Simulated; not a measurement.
# Cl10Pa2, PBE: a self-consistent calculation at fixed positions

Program: an electronic-structure code (development build), plane waves with its own PAW datasets. The cell is a crystal's, with a point defect. It was generated, and needn't be a real material.

## Input

Lengths are in Å, energies in eV and positions fractional. Keys for the starting density, mixing and convergence are left out.

```yaml
crystal:
  lattice:
    - [3.965564, 5.641796, -0.007037]
    - [3.966482, -5.642441, 0.001567]
    - [2.215009, 0.005931, -8.020495]
  atoms:
    - { symbol: Cl, position: [0.274407, 0.677151, 0.802961] }
    - { symbol: Cl, position: [0.728555, 0.306479, 0.240094] }
    - { symbol: Cl, position: [0.37423, 0.225678, 0.670039] }
    - { symbol: Cl, position: [0.757778, 0.61779, 0.860631] }
    - { symbol: Pa, position: [0.618862, 0.762762, 0.314947] }
    - { symbol: Cl, position: [0.222515, 0.345009, 0.149238] }
    - { symbol: Cl, position: [0.148806, 0.865896, 0.427794] }
    - { symbol: Cl, position: [0.115375, 0.877242, 0.069644] }
    - { symbol: Cl, position: [0.885595, 0.126841, 0.553707] }
    - { symbol: Cl, position: [0.876393, 0.103922, 0.937337] }
    - { symbol: Pa, position: [0.082255, 0.924756, 0.759653] }
    - { symbol: Cl, position: [0.922067, 0.080482, 0.254433] }
kpoints:
  mp_grid: { grid: [3, 3, 3], shift: [0.0, 0.0, 0.0] }
magnetization:
  spin_polarized: false
scf:
  occupations: { method: fermi_dirac }
  lower_state_search: "off"
hamiltonian:
  pseudopotentials: { kind: paw }
  xc: pbe
basis:
  ecutwfc: 420
```

## Result

- Free energy: -38099.5567 eV per cell, -3174.9631 eV per atom (its zero depends on the PAW datasets)
- Energy extrapolated to zero smearing: -38099.3798 eV per cell
- Valence electrons: 96
- k-points at the start of the run: 14
- Spin: not polarised

Electrons near each atom are the smooth valence density's integral over a sphere (radii in Å: Cl 1.28, Pa 1.40). The spheres may overlap, only waves up to 11 Å⁻¹ are summed, and the values aren't ionic charges.

| Atom | Electrons |
|---|---|
| Cl 1 | 6.24 |
| Cl 2 | 6.13 |
| Cl 3 | 6.39 |
| Cl 4 | 6.28 |
| Pa 5 | 9.61 |
| Cl 6 | 6.18 |
| Cl 7 | 6.18 |
| Cl 8 | 6.25 |
| Cl 9 | 6.18 |
| Cl 10 | 6.23 |
| Pa 11 | 9.94 |
| Cl 12 | 6.49 |

Long-wave Fourier components of the smooth valence density, as its integral over the cell times exp(-iG·r), in electrons:

| h k l | d, Å | Re | Im |
|---|---|---|---|
| 0 0 1 | 8.019 | 3.59 | -1.15 |
| 0 1 0 | 6.330 | 20.5 | 4.70 |
| 1 0 0 | 6.327 | 19.3 | -0.35 |
| 1 -1 0 | 5.642 | 15.3 | -0.39 |
| 1 0 1 | 5.609 | 17.8 | 3.41 |
| 0 1 1 | 5.605 | -10.1 | 2.99 |
| 1 -1 1 | 4.618 | 14.0 | -0.30 |
| 1 -1 -1 | 4.611 | -11.3 | -1.41 |
| 0 1 -1 | 4.509 | -0.54 | -0.30 |
| 1 0 -1 | 4.505 | -5.37 | -4.36 |
| 0 0 2 | 4.010 | -16.7 | 5.27 |
| 1 1 1 | 3.875 | -3.25 | 4.70 |
| 1 1 0 | 3.822 | 22.1 | -2.49 |
| 1 0 2 | 3.788 | -5.71 | -1.47 |

This state isn't known to be the ground state.
